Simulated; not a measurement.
# Y4Ir8, revPBE: a self-consistent calculation at fixed positions

Program: an electronic-structure code (development build), plane waves with its own PAW datasets. The cell is strained, with displaced atoms. It was generated, and needn't be a real material.

## Input

Lengths are in Å, energies in eV and positions fractional. Keys for the starting density, mixing and convergence are left out.

```yaml
crystal:
  lattice:
    - [-3.798269, -0.001207, 3.801597]
    - [3.796759, 0.000753, 3.800087]
    - [0.00196, 7.602848, -0.000454]
  atoms:
    - { symbol: "Y", position: [0.979896, 0.97902, 0.020523] }
    - { symbol: "Y", position: [0.513064, 0.461537, 0.501111] }
    - { symbol: "Y", position: [0.007662, 0.494756, 0.246939] }
    - { symbol: "Y", position: [0.557511, 0.033179, 0.758374] }
    - { symbol: Ir, position: [0.977303, 0.217863, 0.62243] }
    - { symbol: Ir, position: [0.477619, 0.722419, 0.134767] }
    - { symbol: Ir, position: [0.242192, 0.489538, 0.872702] }
    - { symbol: Ir, position: [0.729121, 0.006533, 0.373141] }
    - { symbol: Ir, position: [0.220395, 0.009567, 0.395468] }
    - { symbol: Ir, position: [0.736195, 0.497946, 0.864333] }
    - { symbol: Ir, position: [0.994594, 0.75976, 0.62052] }
    - { symbol: Ir, position: [0.506841, 0.273375, 0.14667] }
kpoints:
  mp_grid: { grid: [4, 4, 3], shift: [0.0, 0.0, 0.0] }
magnetization:
  spin_polarized: false
scf:
  occupations: { method: methfessel_paxton, width: 0.0247 }
  lower_state_search: "off"
hamiltonian:
  pseudopotentials: { kind: paw }
  xc: revpbe
basis:
  ecutwfc: 420
```

## Result

- Free energy: -110980.1937 eV per cell, -9248.3495 eV per atom (its zero depends on the PAW datasets)
- Energy extrapolated to zero smearing: -110980.1936 eV per cell
- Valence electrons: 180
- k-points at the start of the run: 26
- Spin: not polarised

Electrons near each atom are the smooth valence density's integral over a sphere (radii in Å: Y 1.40, Ir 1.40). The spheres may overlap, only waves up to 11 Å⁻¹ are summed, and the values aren't ionic charges.

| Atom | Electrons |
|---|---|
| Y 1 | 8.94 |
| Y 2 | 9.04 |
| Y 3 | 8.99 |
| Y 4 | 9.09 |
| Ir 5 | 16.34 |
| Ir 6 | 16.12 |
| Ir 7 | 16.00 |
| Ir 8 | 16.21 |
| Ir 9 | 16.22 |
| Ir 10 | 16.10 |
| Ir 11 | 16.17 |
| Ir 12 | 16.20 |

Long-wave Fourier components of the smooth valence density, as its integral over the cell times exp(-iG·r), in electrons:

| h k l | d, Å | Re | Im |
|---|---|---|---|
| 0 0 1 | 7.603 | -4.28 | -1.46 |
| 1 0 0 | 5.374 | 0.68 | 5.56 |
| 0 1 0 | 5.372 | -0.87 | -5.32 |
| 1 0 -1 | 4.389 | -17.3 | -23.7 |
| 0 1 1 | 4.388 | -27.0 | -13.9 |
| 1 0 1 | 4.387 | -26.3 | 20.5 |
| 0 1 -1 | 4.387 | -28.2 | 20.7 |
| 0 0 2 | 3.801 | -3.06 | -1.29 |
| 1 1 0 | 3.801 | 11.5 | 7.59 |
| 1 -1 0 | 3.797 | 5.19 | -0.29 |
| 1 1 -1 | 3.400 | 0.43 | 2.55 |
| 1 1 1 | 3.400 | -1.50 | -0.21 |
| 1 -1 -1 | 3.398 | -1.26 | 4.27 |
| 1 -1 1 | 3.397 | -0.04 | 3.81 |

This state isn't known to be the ground state.
